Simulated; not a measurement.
# InSb, PBE: a self-consistent calculation at fixed positions

Program: an electronic-structure code (development build), plane waves with its own PAW datasets. The cell matches entry 1538815 of the Crystallography Open Database, at 1.032 times its volume per atom.

## Input

Lengths are in Å, energies in eV and positions fractional. Keys for the starting density, mixing and convergence are left out.

```yaml
crystal:
  lattice:
    - [0.0, 3.277533, 3.277533]
    - [3.277533, 0.0, 3.277533]
    - [3.277533, 3.277533, 0.0]
  atoms:
    - { symbol: In, position: [0.0, 0.0, 0.0] }
    - { symbol: Sb, position: [0.25, 0.25, 0.25] }
kpoints:
  mp_grid: { grid: [5, 5, 5], shift: [0.0, 0.0, 0.0] }
magnetization:
  spin_polarized: false
scf:
  occupations: { method: fermi_dirac }
  lower_state_search: "off"
hamiltonian:
  pseudopotentials: { kind: paw }
  xc: pbe
basis:
  ecutwfc: 420
```

## Result

- Free energy: -12082.5269 eV per cell, -6041.2635 eV per atom (its zero depends on the PAW datasets)
- Energy extrapolated to zero smearing: -12082.5244 eV per cell
- Valence electrons: 28
- k-points at the start of the run: 10
- Spin: not polarised

Electrons near each atom are the smooth valence density's integral over a sphere (radii in Å: In 1.40, Sb 1.40). The spheres may overlap, only waves up to 11 Å⁻¹ are summed, and the values aren't ionic charges.

| Atom | Electrons |
|---|---|
| In 1 | 11.48 |
| Sb 2 | 13.18 |

Long-wave Fourier components of the smooth valence density, as its integral over the cell times exp(-iG·r), in electrons:

| h k l | d, Å | Re | Im |
|---|---|---|---|
| 0 1 0 | 3.785 | 8.98 | -10.5 |
| 1 0 0 | 3.785 | 8.98 | -10.5 |
| 0 0 1 | 3.785 | 8.98 | -10.5 |
| 1 1 1 | 3.785 | 8.98 | 10.5 |
| 0 1 1 | 3.277 | -1.42 | 0.00 |
| 1 0 1 | 3.277 | -1.42 | 0.00 |
| 1 1 0 | 3.277 | -1.42 | 0.00 |
| 1 -1 0 | 2.318 | 12.7 | 0.00 |
| 0 1 -1 | 2.318 | 12.7 | 0.00 |
| 1 0 -1 | 2.318 | 12.7 | 0.00 |
| 1 2 1 | 2.318 | 12.7 | 0.00 |
| 2 1 1 | 2.318 | 12.7 | 0.00 |
| 1 1 2 | 2.318 | 12.7 | 0.00 |
| 0 2 1 | 1.976 | 4.61 | 5.70 |

This state isn't known to be the ground state.
